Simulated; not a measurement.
# ZrRu, LDA with spin-orbit coupling: a self-consistent calculation at fixed positions

Program: an electronic-structure code (development build), plane waves with its own PAW datasets. The cell is a known structure type with other elements put in, at an estimated volume. It was generated, and needn't be a real material.

## Input

Lengths are in Å, energies in eV and positions fractional. Keys for the starting density, mixing and convergence are left out.

```yaml
crystal:
  lattice:
    - [3.304431, 0.0, 0.0]
    - [0.0, 3.304431, 0.0]
    - [0.0, 0.0, 3.304431]
  atoms:
    - { symbol: Zr, position: [0.5, 0.5, 0.5] }
    - { symbol: Ru, position: [0.0, 0.0, 0.0] }
kpoints:
  mp_grid: { grid: [5, 5, 5], shift: [0.5, 0.5, 0.5] }
magnetization:
  noncollinear: true
  spin_orbit: true
scf:
  occupations: { method: fermi_dirac, width: 0.0721 }
hamiltonian:
  pseudopotentials: { kind: paw_fr }
  xc: lda
basis:
  ecutwfc: 420
```

## Result

- Free energy: -9839.1495 eV per cell, -4919.5748 eV per atom (its zero depends on the PAW datasets)
- Energy extrapolated to zero smearing: -9839.1375 eV per cell
- Valence electrons: 28
- k-points at the start of the run: 10
- Spin: spinor wavefunctions, with every site's spin moment under 0.01 μB

Electrons near each atom are the smooth valence density's integral over a sphere (radii in Å: Zr 1.40, Ru 1.40). The spheres may overlap, only waves up to 11 Å⁻¹ are summed, and the values aren't ionic charges.

| Atom | Electrons |
|---|---|
| Zr 1 | 10.13 |
| Ru 2 | 15.15 |

Long-wave Fourier components of the smooth valence density, as its integral over the cell times exp(-iG·r), in electrons:

| h k l | d, Å | Re | Im |
|---|---|---|---|
| 0 0 1 | 3.304 | 3.92 | 0.00 |
| 0 1 0 | 3.304 | 3.92 | 0.00 |
| 1 0 0 | 3.304 | 3.92 | 0.00 |
| 0 1 1 | 2.337 | 11.4 | 0.00 |
| 0 1 -1 | 2.337 | 11.4 | 0.00 |
| 1 0 1 | 2.337 | 11.4 | 0.00 |
| 1 0 -1 | 2.337 | 11.4 | 0.00 |
| 1 1 0 | 2.337 | 11.4 | 0.00 |
| 1 -1 0 | 2.337 | 11.4 | 0.00 |
| 1 1 1 | 1.908 | 2.38 | 0.00 |
| 1 1 -1 | 1.908 | 2.38 | 0.00 |
| 1 -1 1 | 1.908 | 2.38 | 0.00 |
| 1 -1 -1 | 1.908 | 2.38 | 0.00 |
| 0 0 2 | 1.652 | 5.86 | 0.00 |

This state isn't known to be the ground state.
